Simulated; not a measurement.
# Pr4Pb2Zn10, PBE: a self-consistent calculation at fixed positions

Program: an electronic-structure code (development build), plane waves with its own PAW datasets. The cell is strained, with displaced atoms. It was generated, and needn't be a real material.

## Input

Lengths are in Å, energies in eV and positions fractional. Keys for the starting density, mixing and convergence are left out.

```yaml
crystal:
  lattice:
    - [4.578743, 0.004067, -0.017055]
    - [2.281795, -8.502788, -0.031355]
    - [0.034863, -0.025045, -9.352279]
  atoms:
    - { symbol: Pr, position: [0.804254, 0.392999, 0.773096] }
    - { symbol: Pr, position: [0.199787, 0.560899, 0.240604] }
    - { symbol: Pr, position: [0.973352, 0.989612, 0.019793] }
    - { symbol: Pr, position: [0.099093, 0.994116, 0.484411] }
    - { symbol: Pb, position: [0.476664, 0.107428, 0.756732] }
    - { symbol: Pb, position: [0.577354, 0.899086, 0.234288] }
    - { symbol: Zn, position: [0.155253, 0.630714, 0.909336] }
    - { symbol: Zn, position: [0.836647, 0.389743, 0.385174] }
    - { symbol: Zn, position: [0.818981, 0.368778, 0.112405] }
    - { symbol: Zn, position: [0.146533, 0.646652, 0.604132] }
    - { symbol: Zn, position: [0.376982, 0.319415, 0.986052] }
    - { symbol: Zn, position: [0.674785, 0.677036, 0.474795] }
    - { symbol: Zn, position: [0.666885, 0.676439, 0.040673] }
    - { symbol: Zn, position: [0.322168, 0.280649, 0.518334] }
    - { symbol: Zn, position: [0.591982, 0.805472, 0.743056] }
    - { symbol: Zn, position: [0.342769, 0.217526, 0.230766] }
kpoints:
  mp_grid: { grid: [4, 2, 2], shift: [0.5, 0.0, 0.5] }
magnetization:
  spin_polarized: false
scf:
  occupations: { method: fermi_dirac }
  lower_state_search: "off"
hamiltonian:
  pseudopotentials: { kind: paw }
  xc: pbe
basis:
  ecutwfc: 420
```

## Result

- Free energy: -84742.7372 eV per cell, -5296.4211 eV per atom (its zero depends on the PAW datasets)
- Energy extrapolated to zero smearing: -84741.7338 eV per cell
- Valence electrons: 200
- k-points at the start of the run: 8
- Spin: not polarised

Electrons near each atom are the smooth valence density's integral over a sphere (radii in Å: Pr 1.40, Pb 1.40, Zn 1.40). The spheres may overlap, only waves up to 11 Å⁻¹ are summed, and the values aren't ionic charges.

| Atom | Electrons |
|---|---|
| Pr 1 | 10.37 |
| Pr 2 | 10.45 |
| Pr 3 | 10.39 |
| Pr 4 | 10.36 |
| Pb 5 | 12.23 |
| Pb 6 | 12.29 |
| Zn 7 | 11.21 |
| Zn 8 | 11.31 |
| Zn 9 | 11.38 |
| Zn 10 | 11.13 |
| Zn 11 | 11.41 |
| Zn 12 | 11.24 |
| Zn 13 | 11.33 |
| Zn 14 | 11.25 |
| Zn 15 | 11.13 |
| Zn 16 | 11.28 |

Long-wave Fourier components of the smooth valence density, as its integral over the cell times exp(-iG·r), in electrons:

| h k l | d, Å | Re | Im |
|---|---|---|---|
| 0 0 1 | 9.352 | 5.57 | -6.85 |
| 0 1 0 | 8.505 | -18.5 | -1.86 |
| 0 1 1 | 6.309 | -12.4 | 2.03 |
| 0 1 -1 | 6.275 | 6.06 | -6.49 |
| 0 0 2 | 4.676 | 7.36 | -6.38 |
| 1 0 0 | 4.423 | -12.5 | -0.22 |
| 1 1 0 | 4.419 | -30.3 | -1.55 |
| 0 2 0 | 4.252 | -17.3 | 1.99 |
| 0 1 2 | 4.107 | -8.91 | 0.37 |
| 0 1 -2 | 4.088 | -15.1 | 7.88 |
| 1 1 1 | 4.009 | -3.77 | 13.7 |
| 1 0 1 | 4.008 | -0.47 | 3.13 |
| 1 0 -1 | 3.990 | -6.42 | 10.9 |
| 1 1 -1 | 3.982 | 15.7 | 7.06 |

This state isn't known to be the ground state.
